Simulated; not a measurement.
# AuLu, PBE: a self-consistent calculation at fixed positions

Program: an electronic-structure code (development build), plane waves with its own PAW datasets. The cell matches entry 1510226 of the Crystallography Open Database, at 0.983 times its volume per atom.

## Input

Lengths are in Å, energies in eV and positions fractional. Keys for the starting density, mixing and convergence are left out.

```yaml
crystal:
  lattice:
    - [3.475527, 0.0, 0.0]
    - [0.0, 3.475527, 0.0]
    - [0.0, 0.0, 3.475527]
  atoms:
    - { symbol: Au, position: [0.0, 0.0, 0.0] }
    - { symbol: Lu, position: [0.5, 0.5, 0.5] }
kpoints:
  mp_grid: { grid: [5, 5, 5], shift: [0.5, 0.5, 0.5] }
magnetization:
  spin_polarized: false
scf:
  occupations: { method: fermi_dirac }
  lower_state_search: "off"
hamiltonian:
  pseudopotentials: { kind: paw }
  xc: pbe
basis:
  ecutwfc: 420
```

## Result

- Free energy: -27883.3870 eV per cell, -13941.6935 eV per atom (its zero depends on the PAW datasets)
- Energy extrapolated to zero smearing: -27883.3612 eV per cell
- Valence electrons: 44
- k-points at the start of the run: 10
- Spin: not polarised

Electrons near each atom are the smooth valence density's integral over a sphere (radii in Å: Au 1.40, Lu 1.40). The spheres may overlap, only waves up to 11 Å⁻¹ are summed, and the values aren't ionic charges.

| Atom | Electrons |
|---|---|
| Au 1 | 17.94 |
| Lu 2 | 22.89 |

Long-wave Fourier components of the smooth valence density, as its integral over the cell times exp(-iG·r), in electrons:

| h k l | d, Å | Re | Im |
|---|---|---|---|
| 0 0 1 | 3.475 | -5.38 | 0.00 |
| 0 1 0 | 3.475 | -5.38 | 0.00 |
| 1 0 0 | 3.475 | -5.38 | 0.00 |
| 0 1 1 | 2.458 | 24.5 | 0.00 |
| 0 1 -1 | 2.458 | 24.5 | 0.00 |
| 1 0 1 | 2.458 | 24.5 | 0.00 |
| 1 0 -1 | 2.458 | 24.5 | 0.00 |
| 1 1 0 | 2.458 | 24.5 | 0.00 |
| 1 -1 0 | 2.458 | 24.5 | 0.00 |
| 1 1 1 | 2.007 | -5.67 | 0.00 |
| 1 1 -1 | 2.007 | -5.67 | 0.00 |
| 1 -1 1 | 2.007 | -5.67 | 0.00 |
| 1 -1 -1 | 2.007 | -5.67 | 0.00 |
| 0 0 2 | 1.738 | 16.0 | 0.00 |

This state isn't known to be the ground state.
